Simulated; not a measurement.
# KTaN3O6, revPBE: a self-consistent calculation at fixed positions

Program: an electronic-structure code (development build), plane waves with its own PAW datasets. The cell is a known structure type with other elements put in, then strained and with its atoms displaced. It was generated, and needn't be a real material.

## Input

Lengths are in Å, energies in eV and positions fractional. Keys for the starting density, mixing and convergence are left out.

```yaml
crystal:
  lattice:
    - [5.25414, -0.050579, 0.069195]
    - [-0.050579, 5.236959, -0.102573]
    - [0.069195, -0.102573, 5.136543]
  atoms:
    - { symbol: K, position: [0.023274, 0.000944, 0.999279] }
    - { symbol: Ta, position: [0.512328, 0.4979, 0.496793] }
    - { symbol: "N", position: [0.001604, 0.503044, 0.527636] }
    - { symbol: "N", position: [0.47133, 0.00442, 0.53592] }
    - { symbol: "N", position: [0.504871, 0.497345, 0.005967] }
    - { symbol: O, position: [0.990063, 0.235678, 0.495111] }
    - { symbol: O, position: [0.990958, 0.762669, 0.497953] }
    - { symbol: O, position: [0.497954, 0.006022, 0.23978] }
    - { symbol: O, position: [0.496775, 0.98359, 0.765271] }
    - { symbol: O, position: [0.229847, 0.488383, 0.994475] }
    - { symbol: O, position: [0.75897, 0.492845, 0.01501] }
kpoints:
  mp_grid: { grid: [4, 4, 4], shift: [0.5, 0.0, 0.0] }
magnetization:
  spin_polarized: false
scf:
  occupations: { method: fermi_dirac }
  lower_state_search: "off"
hamiltonian:
  pseudopotentials: { kind: paw }
  xc: revpbe
basis:
  ecutwfc: 420
```

## Result

- Free energy: -16025.5595 eV per cell, -1456.8690 eV per atom (its zero depends on the PAW datasets)
- Energy extrapolated to zero smearing: -16025.3655 eV per cell
- Valence electrons: 73
- k-points at the start of the run: 32
- Spin: not polarised

Electrons near each atom are the smooth valence density's integral over a sphere (radii in Å: K 1.40, Ta 1.40, N 1.02, O 0.95). The spheres may overlap, only waves up to 11 Å⁻¹ are summed, and the values aren't ionic charges.

| Atom | Electrons |
|---|---|
| K 1 | 7.86 |
| Ta 2 | 10.60 |
| N 3 | 5.24 |
| N 4 | 5.61 |
| N 5 | 5.27 |
| O 6 | 5.62 |
| O 7 | 5.66 |
| O 8 | 5.48 |
| O 9 | 6.00 |
| O 10 | 5.55 |
| O 11 | 5.71 |

Long-wave Fourier components of the smooth valence density, as its integral over the cell times exp(-iG·r), in electrons:

| h k l | d, Å | Re | Im |
|---|---|---|---|
| 1 0 0 | 5.252 | -5.87 | -0.54 |
| 0 1 0 | 5.233 | -6.04 | -0.60 |
| 0 0 1 | 5.132 | -5.83 | 0.68 |
| 1 -1 0 | 3.742 | 0.63 | -2.29 |
| 0 1 -1 | 3.738 | 1.28 | -0.95 |
| 1 0 1 | 3.720 | 1.28 | -1.13 |
| 1 1 0 | 3.673 | 0.33 | -2.38 |
| 1 0 -1 | 3.624 | -0.51 | -1.29 |
| 0 1 1 | 3.595 | -0.31 | 0.11 |
| 1 -1 1 | 3.093 | 4.89 | -0.88 |
| 1 1 -1 | 3.000 | 5.30 | 1.29 |
| 1 1 1 | 2.974 | 5.40 | -1.70 |
| 1 -1 -1 | 2.959 | 6.44 | 1.96 |
| 2 0 0 | 2.626 | 25.6 | -0.65 |

This state isn't known to be the ground state.
